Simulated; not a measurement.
# F4S2Er3, PBE: a self-consistent calculation at fixed positions

Program: an electronic-structure code (development build), plane waves with its own PAW datasets. The cell is a known structure type with other elements put in, at an estimated volume. It was generated, and needn't be a real material.

## Input

Lengths are in Å, energies in eV and positions fractional. Keys for the starting density, mixing and convergence are left out.

```yaml
crystal:
  lattice:
    - [0.0, 3.86895396, 0.0]
    - [3.86895396, 0.0, 0.0]
    - [1.93447698, 1.93447698, -9.47698036]
  atoms:
    - { symbol: F, position: [0.9201, 0.4201, 0.1598] }
    - { symbol: F, position: [0.4201, 0.9201, 0.1598] }
    - { symbol: F, position: [0.0799, 0.5799, 0.8402] }
    - { symbol: F, position: [0.5799, 0.0799, 0.8402] }
    - { symbol: S, position: [0.1913, 0.1913, 0.6174] }
    - { symbol: S, position: [0.8087, 0.8087, 0.3826] }
    - { symbol: Er, position: [0.0, 0.0, 0.0], spin: 3.0 }
    - { symbol: Er, position: [0.34054, 0.34054, 0.31892], spin: 3.0 }
    - { symbol: Er, position: [0.65946, 0.65946, 0.68108], spin: 3.0 }
kpoints:
  mp_grid: { grid: [5, 5, 2], shift: [0.5, 0.5, 0.0] }
magnetization:
  spin_polarized: true
scf:
  occupations: { method: methfessel_paxton, width: 0.1162 }
hamiltonian:
  pseudopotentials: { kind: paw }
  xc: pbe
basis:
  ecutwfc: 420
```

## Result

- Free energy: -41316.0554 eV per cell, -4590.6728 eV per atom (its zero depends on the PAW datasets)
- Energy extrapolated to zero smearing: -41316.0497 eV per cell
- Valence electrons: 106
- k-points at the start of the run: 26 (the crystal's symmetry wasn't imposed)
- Spin: collinear
- Total spin moment of the cell: about 8.0 μB

Electrons near each atom are the smooth valence density's integral over a sphere (radii in Å: F 0.96, S 1.32, Er 1.40). The spheres may overlap, only waves up to 11 Å⁻¹ are summed, and the values aren't ionic charges. The spin moments are the program's own, from other spheres that don't overlap.

| Atom | Electrons | Spin moment, μB |
|---|---|---|
| F 1 | 6.72 | 0.01 |
| F 2 | 6.73 | 0.00 |
| F 3 | 6.73 | 0.00 |
| F 4 | 6.73 | 0.01 |
| S 5 | 5.47 | 0.05 |
| S 6 | 5.47 | 0.05 |
| Er 7 | 19.82 | 2.42 |
| Er 8 | 19.85 | 2.69 |
| Er 9 | 19.85 | 2.69 |

Long-wave Fourier components of the smooth valence density, as its integral over the cell times exp(-iG·r), in electrons:

| h k l | d, Å | Re | Im |
|---|---|---|---|
| 0 0 1 | 9.477 | 9.58 | 0.00 |
| 0 0 2 | 4.739 | -15.3 | 0.00 |
| 0 1 0 | 3.791 | 1.57 | 0.00 |
| 1 0 0 | 3.791 | 1.57 | 0.00 |
| 0 1 1 | 3.791 | 1.57 | 0.00 |
| 1 0 1 | 3.791 | 1.56 | 0.00 |
| 0 1 -1 | 3.300 | 40.1 | 0.00 |
| 1 0 -1 | 3.300 | 40.1 | -0.01 |
| 0 1 2 | 3.300 | 40.1 | -0.01 |
| 1 0 2 | 3.300 | 40.1 | 0.00 |
| 0 0 3 | 3.159 | 24.9 | 0.00 |
| 1 1 1 | 2.736 | 24.5 | -0.01 |
| 1 -1 0 | 2.736 | 24.5 | 0.00 |
| 0 1 3 | 2.708 | 9.99 | 0.00 |

This state isn't known to be the ground state. An open f shell has many self-consistent states, and a run often ends in a higher one.
